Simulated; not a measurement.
# Ga4As4O16, r2SCAN: a self-consistent calculation at fixed positions

Program: an electronic-structure code (development build), plane waves with its own PAW datasets. The cell is a slab in vacuum. It was generated, and needn't be a real material.

## Input

Lengths are in Å, energies in eV and positions fractional. Keys for the starting density, mixing and convergence are left out.

```yaml
crystal:
  lattice:
    - [7.552843, 0.0, 0.0]
    - [0.235948, -7.138684, 0.0]
    - [0.0, 0.0, 19.152429]
  atoms:
    - { symbol: Ga, position: [0.401213, 0.753102, 0.074433] }
    - { symbol: Ga, position: [0.92482, 0.746792, 0.256342] }
    - { symbol: Ga, position: [0.900992, 0.249746, 0.030543] }
    - { symbol: Ga, position: [0.427512, 0.240762, 0.21029] }
    - { symbol: As, position: [0.739511, 0.007808, 0.140951] }
    - { symbol: As, position: [0.274883, 0.993967, 0.325507] }
    - { symbol: As, position: [0.09574, 0.49099, 0.140196] }
    - { symbol: As, position: [0.609169, 0.496647, 0.32437] }
    - { symbol: O, position: [0.865981, 0.044772, 0.076042] }
    - { symbol: O, position: [0.386155, 0.027302, 0.261326] }
    - { symbol: O, position: [0.447663, 0.538032, 0.026404] }
    - { symbol: O, position: [0.962521, 0.527073, 0.212495] }
    - { symbol: O, position: [0.350792, 0.966208, 0.028036] }
    - { symbol: O, position: [0.880311, 0.964933, 0.204536] }
    - { symbol: O, position: [0.944811, 0.462582, 0.075584] }
    - { symbol: O, position: [0.467205, 0.464702, 0.258108] }
    - { symbol: O, position: [0.615224, 0.811544, 0.129373] }
    - { symbol: O, position: [0.132889, 0.811404, 0.309407] }
    - { symbol: O, position: [0.220516, 0.307324, 0.153466] }
    - { symbol: O, position: [0.740774, 0.312108, 0.341052] }
    - { symbol: O, position: [0.604948, 0.180038, 0.151582] }
    - { symbol: O, position: [0.139641, 0.173308, 0.332588] }
    - { symbol: O, position: [0.214199, 0.680785, 0.129401] }
    - { symbol: O, position: [0.734882, 0.66885, 0.308536] }
kpoints:
  mp_grid: { grid: [3, 3, 1], shift: [0.0, 0.5, 0.0] }
magnetization:
  spin_polarized: false
scf:
  occupations: { method: cold, width: 0.2469 }
  lower_state_search: "off"
hamiltonian:
  pseudopotentials: { kind: paw }
  xc: r2scan
basis:
  ecutwfc: 500
```

## Result

- Free energy: -43695.1528 eV per cell, -1820.6314 eV per atom (its zero depends on the PAW datasets)
- Energy extrapolated to zero smearing: -43695.1200 eV per cell
- Valence electrons: 208
- k-points at the start of the run: 5
- Spin: not polarised

Electrons near each atom are the smooth valence density's integral over a sphere (radii in Å: Ga 1.40, As 1.40, O 0.95). The spheres may overlap, only waves up to 11 Å⁻¹ are summed, and the values aren't ionic charges.

| Atom | Electrons |
|---|---|
| Ga 1 | 13.19 |
| Ga 2 | 12.98 |
| Ga 3 | 12.63 |
| Ga 4 | 12.98 |
| As 5 | 17.66 |
| As 6 | 16.84 |
| As 7 | 17.01 |
| As 8 | 16.37 |
| O 9 | 6.00 |
| O 10 | 6.07 |
| O 11 | 5.42 |
| O 12 | 5.82 |
| O 13 | 5.44 |
| O 14 | 5.88 |
| O 15 | 5.82 |
| O 16 | 5.80 |
| O 17 | 5.77 |
| O 18 | 5.74 |
| O 19 | 5.90 |
| O 20 | 5.63 |
| O 21 | 6.00 |
| O 22 | 5.70 |
| O 23 | 5.87 |
| O 24 | 5.92 |

Long-wave Fourier components of the smooth valence density, as its integral over the cell times exp(-iG·r), in electrons:

| h k l | d, Å | Re | Im |
|---|---|---|---|
| 0 0 1 | 19.152 | 61.3 | -153 |
| 0 0 2 | 9.576 | -49.1 | -46.5 |
| 1 0 0 | 7.549 | -2.11 | -0.05 |
| 0 1 0 | 7.139 | 0.66 | -1.50 |
| 1 0 1 | 7.023 | 5.06 | 3.94 |
| 1 0 -1 | 7.023 | 4.99 | -0.26 |
| 0 1 1 | 6.689 | 1.78 | -2.02 |
| 0 1 -1 | 6.689 | -0.74 | -1.01 |
| 0 0 3 | 6.384 | 15.6 | -9.75 |
| 1 0 2 | 5.928 | 6.38 | -8.23 |
| 1 0 -2 | 5.928 | -1.27 | 8.97 |
| 0 1 2 | 5.723 | -0.01 | -4.68 |
| 0 1 -2 | 5.723 | 0.08 | -2.77 |
| 1 1 0 | 5.274 | -0.36 | -1.86 |

This state isn't known to be the ground state.
